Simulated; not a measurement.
# CaSe, PBE: a self-consistent calculation at fixed positions

Program: an electronic-structure code (development build), plane waves with its own PAW datasets. The cell is strained, with displaced atoms. It was generated, and needn't be a real material.

## Input

Lengths are in Å, energies in eV and positions fractional. Keys for the starting density, mixing and convergence are left out.

```yaml
crystal:
  lattice:
    - [0.016911, 3.011551, 3.033043]
    - [2.987692, 0.042108, 3.007846]
    - [3.017234, 3.015897, 0.012565]
  atoms:
    - { symbol: Ca, position: [0.929849, 0.990462, 0.035112] }
    - { symbol: Se, position: [0.509874, 0.474832, 0.563225] }
kpoints:
  mp_grid: { grid: [5, 5, 5], shift: [0.0, 0.5, 0.0] }
magnetization:
  spin_polarized: false
scf:
  occupations: { method: fermi_dirac, width: 0.0275 }
  lower_state_search: "off"
hamiltonian:
  pseudopotentials: { kind: paw }
  xc: pbe
basis:
  ecutwfc: 420
```

## Result

- Free energy: -7289.7892 eV per cell, -3644.8946 eV per atom (its zero depends on the PAW datasets)
- Energy extrapolated to zero smearing: -7289.7892 eV per cell
- Valence electrons: 26
- k-points at the start of the run: 63
- Spin: not polarised

Electrons near each atom are the smooth valence density's integral over a sphere (radii in Å: Ca 1.40, Se 1.40). The spheres may overlap, only waves up to 11 Å⁻¹ are summed, and the values aren't ionic charges.

| Atom | Electrons |
|---|---|
| Ca 1 | 8.45 |
| Se 2 | 15.16 |

Long-wave Fourier components of the smooth valence density, as its integral over the cell times exp(-iG·r), in electrons:

| h k l | d, Å | Re | Im |
|---|---|---|---|
| 1 1 1 | 3.492 | -5.43 | 5.34 |
| 0 0 1 | 3.473 | -4.94 | 3.28 |
| 1 0 0 | 3.466 | -6.29 | 3.44 |
| 0 1 0 | 3.427 | -5.55 | -1.51 |
| 1 1 0 | 3.014 | 15.9 | 3.75 |
| 0 1 1 | 2.994 | 16.2 | -3.49 |
| 1 0 1 | 2.992 | 15.2 | -3.64 |
| 2 1 1 | 2.137 | 10.7 | -0.33 |
| 1 1 2 | 2.133 | 10.2 | -5.07 |
| 1 0 -1 | 2.129 | 10.9 | 5.12 |
| 1 2 1 | 2.119 | 11.8 | 0.13 |
| 0 1 -1 | 2.110 | 10.6 | 5.37 |
| 1 -1 0 | 2.100 | 11.5 | -0.35 |
| 2 2 1 | 1.822 | -4.64 | 3.63 |

This state isn't known to be the ground state.
